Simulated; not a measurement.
# S8Tl4Au2P2, PBE: a self-consistent calculation at fixed positions

Program: an electronic-structure code (development build), plane waves with its own PAW datasets. The cell is strained, with displaced atoms. It was generated, and needn't be a real material.

## Input

Lengths are in Å, energies in eV and positions fractional. Keys for the starting density, mixing and convergence are left out.

```yaml
crystal:
  lattice:
    - [6.520663, 0.048917, -0.094603]
    - [0.050507, 6.706866, -0.141505]
    - [-0.755882, -0.199284, 9.14012]
  atoms:
    - { symbol: S, position: [0.882172, 0.485663, 0.237871] }
    - { symbol: S, position: [0.125358, 0.998011, 0.770885] }
    - { symbol: S, position: [0.094557, 0.503974, 0.775398] }
    - { symbol: S, position: [0.885757, 0.008066, 0.229525] }
    - { symbol: Tl, position: [0.401231, 0.2477, 0.152045] }
    - { symbol: Tl, position: [0.582259, 0.735745, 0.835766] }
    - { symbol: S, position: [0.288824, 0.244048, 0.502226] }
    - { symbol: S, position: [0.703206, 0.766779, 0.482136] }
    - { symbol: Au, position: [0.003711, 0.481706, 0.995239] }
    - { symbol: Au, position: [0.014354, 0.002892, 0.000848] }
    - { symbol: P, position: [0.284324, 0.246527, 0.724052] }
    - { symbol: P, position: [0.72374, 0.748359, 0.259951] }
    - { symbol: Tl, position: [0.771223, 0.258028, 0.537687] }
    - { symbol: Tl, position: [0.226323, 0.754943, 0.461353] }
    - { symbol: S, position: [0.547349, 0.229912, 0.84863] }
    - { symbol: S, position: [0.421648, 0.76085, 0.157159] }
kpoints:
  mp_grid: { grid: [3, 3, 2], shift: [0.5, 0.0, 0.5] }
magnetization:
  spin_polarized: false
scf:
  occupations: { method: fermi_dirac }
  lower_state_search: "off"
hamiltonian:
  pseudopotentials: { kind: paw }
  xc: pbe
basis:
  ecutwfc: 420
```

## Result

- Free energy: -80808.1749 eV per cell, -5050.5109 eV per atom (its zero depends on the PAW datasets)
- Energy extrapolated to zero smearing: -80808.1742 eV per cell
- Valence electrons: 148
- k-points at the start of the run: 9
- Spin: not polarised

Electrons near each atom are the smooth valence density's integral over a sphere (radii in Å: S 1.32, Tl 1.40, Au 1.40, P 1.39). The spheres may overlap, only waves up to 11 Å⁻¹ are summed, and the values aren't ionic charges.

| Atom | Electrons |
|---|---|
| S 1 | 5.47 |
| S 2 | 5.55 |
| S 3 | 5.57 |
| S 4 | 5.47 |
| Tl 5 | 11.14 |
| Tl 6 | 11.11 |
| S 7 | 5.40 |
| S 8 | 5.40 |
| Au 9 | 17.97 |
| Au 10 | 17.91 |
| P 11 | 5.57 |
| P 12 | 5.46 |
| Tl 13 | 11.14 |
| Tl 14 | 11.14 |
| S 15 | 5.48 |
| S 16 | 5.33 |

Long-wave Fourier components of the smooth valence density, as the integral over the cell of the density times exp(-iG·r), in electrons:

| h k l | d, Å | Re | Im |
|---|---|---|---|
| 0 0 1 | 9.122 | 22.6 | 0.12 |
| 0 1 0 | 6.702 | 0.85 | -2.78 |
| 1 0 0 | 6.490 | 20.1 | -3.51 |
| 1 0 -1 | 5.547 | 17.1 | -2.51 |
| 0 1 -1 | 5.513 | -2.39 | -1.27 |
| 0 1 1 | 5.296 | 1.96 | -3.98 |
| 1 0 1 | 5.063 | 21.0 | -3.39 |
| 1 1 0 | 4.689 | -2.57 | -5.28 |
| 1 -1 0 | 4.636 | 0.99 | -0.37 |
| 0 0 2 | 4.561 | 22.9 | 1.32 |
| 1 1 -1 | 4.349 | -19.5 | -1.56 |
| 1 -1 -1 | 4.201 | 18.1 | 1.42 |
| 1 -1 1 | 4.068 | 7.81 | 0.38 |
| 1 1 1 | 4.012 | -6.13 | -2.68 |

This state isn't known to be the ground state.
